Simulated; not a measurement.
# Fe8Zn8Ni, PBE: a self-consistent calculation at fixed positions

Program: an electronic-structure code (development build), plane waves with its own PAW datasets. The cell is a crystal's, with a point defect. It was generated, and needn't be a real material.

## Input

Lengths are in Å, energies in eV and positions fractional. Keys for the starting density, mixing and convergence are left out.

```yaml
crystal:
  lattice:
    - [5.83474, 3.241119, -0.070239]
    - [-3.953755, 6.592967, 0.07924]
    - [1.840379, 3.291428, 6.132848]
  atoms:
    - { symbol: Fe, position: [0.469879, 0.92295, 0.367726] }
    - { symbol: Fe, position: [0.488752, 0.41114, 0.368995] }
    - { symbol: Fe, position: [0.956821, 0.132498, 0.368007] }
    - { symbol: Fe, position: [0.966746, 0.664093, 0.380804] }
    - { symbol: Fe, position: [0.383434, 0.52504, 0.890625] }
    - { symbol: Fe, position: [0.415462, 0.023077, 0.86714] }
    - { symbol: Fe, position: [0.899916, 0.293835, 0.866183] }
    - { symbol: Fe, position: [0.90369, 0.778367, 0.890881] }
    - { symbol: Zn, position: [0.181185, 0.244237, 0.981301] }
    - { symbol: Zn, position: [0.175373, 0.741443, 0.980783] }
    - { symbol: Zn, position: [0.648242, 0.004533, 0.014307] }
    - { symbol: Zn, position: [0.672597, 0.502144, 0.020328] }
    - { symbol: Zn, position: [0.084048, 0.370521, 0.478834] }
    - { symbol: Zn, position: [0.073723, 0.863314, 0.506709] }
    - { symbol: Zn, position: [0.587017, 0.623734, 0.508317] }
    - { symbol: Zn, position: [0.568898, 0.114975, 0.526008] }
    - { symbol: Ni, position: [0.891462, 0.409412, 0.166127] }
kpoints:
  mp_grid: { grid: [3, 3, 3], shift: [0.5, 0.5, 0.0] }
magnetization:
  spin_polarized: false
scf:
  occupations: { method: fermi_dirac }
  lower_state_search: "off"
hamiltonian:
  pseudopotentials: { kind: paw }
  xc: pbe
basis:
  ecutwfc: 420
```

## Result

- Free energy: -68208.4487 eV per cell, -4012.2617 eV per atom (its zero depends on the PAW datasets)
- Energy extrapolated to zero smearing: -68207.5110 eV per cell
- Valence electrons: 242
- k-points at the start of the run: 14
- Spin: not polarised

Electrons near each atom are the smooth valence density's integral over a sphere (radii in Å: Fe 1.40, Zn 1.40, Ni 1.38). The spheres may overlap, only waves up to 11 Å⁻¹ are summed, and the values aren't ionic charges.

| Atom | Electrons |
|---|---|
| Fe 1 | 15.47 |
| Fe 2 | 15.62 |
| Fe 3 | 15.50 |
| Fe 4 | 15.48 |
| Fe 5 | 15.47 |
| Fe 6 | 15.67 |
| Fe 7 | 15.44 |
| Fe 8 | 15.52 |
| Zn 9 | 11.57 |
| Zn 10 | 11.66 |
| Zn 11 | 11.60 |
| Zn 12 | 11.87 |
| Zn 13 | 11.34 |
| Zn 14 | 11.54 |
| Zn 15 | 11.47 |
| Zn 16 | 11.71 |
| Ni 17 | 17.71 |

Long-wave Fourier components of the smooth valence density, as its integral over the cell times exp(-iG·r), in electrons:

| h k l | d, Å | Re | Im |
|---|---|---|---|
| 0 1 0 | 7.291 | -13.0 | -7.26 |
| 0 0 1 | 6.146 | 10.2 | -14.8 |
| 1 0 0 | 5.914 | 10.6 | 12.0 |
| 1 0 1 | 5.812 | 18.2 | -8.79 |
| 0 1 1 | 5.662 | -17.6 | 7.57 |
| 1 -1 0 | 5.042 | -19.6 | -5.92 |
| 1 1 1 | 4.857 | -17.7 | -6.28 |
| 1 -1 1 | 4.286 | -12.0 | 9.71 |
| 1 1 0 | 4.245 | -7.71 | -10.4 |
| 0 1 -1 | 4.104 | -3.32 | -15.7 |
| 0 2 1 | 3.688 | 12.6 | -4.05 |
| 0 2 0 | 3.645 | 12.7 | 12.4 |
| 1 -1 -1 | 3.600 | -7.63 | -5.33 |
| 1 0 -1 | 3.524 | -8.34 | 10.5 |

This state isn't known to be the ground state.
